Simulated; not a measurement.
# FeSn2S4, HSE06: a self-consistent calculation at fixed positions

Program: an electronic-structure code (development build), plane waves with its own PAW datasets. The cell is a known structure type with other elements put in, then strained and with its atoms displaced. It was generated, and needn't be a real material.

## Input

Lengths are in Å, energies in eV and positions fractional. Keys for the starting density, mixing and convergence are left out.

```yaml
crystal:
  lattice:
    - [3.898938, 0.060475, 0.02528]
    - [-1.897096, 3.416712, -0.0521]
    - [0.08341, -0.150333, 12.729376]
  atoms:
    - { symbol: Fe, position: [0.994915, 0.979754, 0.479416] }
    - { symbol: Sn, position: [0.396579, 0.730184, 0.214644] }
    - { symbol: Sn, position: [0.642151, 0.282473, 0.800648] }
    - { symbol: S, position: [0.324338, 0.674337, 0.884084] }
    - { symbol: S, position: [0.645106, 0.306903, 0.135149] }
    - { symbol: S, position: [0.369966, 0.718386, 0.378733] }
    - { symbol: S, position: [0.655898, 0.364975, 0.601991] }
kpoints:
  mp_grid: { grid: [3, 3, 1], shift: [0, 0, 0] }
magnetization:
  spin_polarized: false
scf:
  occupations: { method: fermi_dirac }
hamiltonian:
  pseudopotentials: { kind: paw }
  xc: hse06
basis:
  ecutwfc: 420
```

## Result

The hybrid ran on the mesh above. Its free energy and density were then corrected to a 5×5×2 mesh, by adding the change that a PBE run showed between the two meshes.

- Free energy: -20143.3941 eV per cell, -2877.6277 eV per atom (its zero depends on the PAW datasets)
- Valence electrons: 68
- k-points at the start of the run: 5
- Spin: not polarised

Electrons near each atom are the smooth valence density's integral over a sphere (radii in Å: Fe 1.40, Sn 1.40, S 1.32). The spheres may overlap, only waves up to 11 Å⁻¹ are summed, and the values aren't ionic charges.

| Atom | Electrons |
|---|---|
| Fe 1 | 14.99 |
| Sn 2 | 12.70 |
| Sn 3 | 12.24 |
| S 4 | 5.38 |
| S 5 | 5.44 |
| S 6 | 5.62 |
| S 7 | 5.20 |

Long-wave Fourier components of the smooth valence density, as its integral over the cell times exp(-iG·r), in electrons:

| h k l | d, Å | Re | Im |
|---|---|---|---|
| 0 0 1 | 12.726 | -9.03 | -3.35 |
| 0 0 2 | 6.363 | -4.66 | 5.81 |
| 0 0 3 | 4.242 | -28.4 | -1.01 |
| 0 1 0 | 3.445 | 3.74 | 2.31 |
| 1 0 0 | 3.438 | -8.13 | 1.90 |
| 1 -1 0 | 3.348 | -4.22 | -0.89 |
| 0 1 -1 | 3.345 | -28.6 | 0.65 |
| 1 0 1 | 3.319 | -25.5 | 0.69 |
| 1 0 -1 | 3.319 | -3.49 | -1.29 |
| 0 1 1 | 3.306 | 4.04 | -5.58 |
| 1 -1 1 | 3.256 | -1.56 | -0.37 |
| 1 -1 -1 | 3.220 | -27.9 | 3.10 |
| 0 0 4 | 3.182 | 6.89 | 4.27 |
| 0 1 -2 | 3.060 | 14.5 | -2.56 |

This state isn't known to be the ground state.
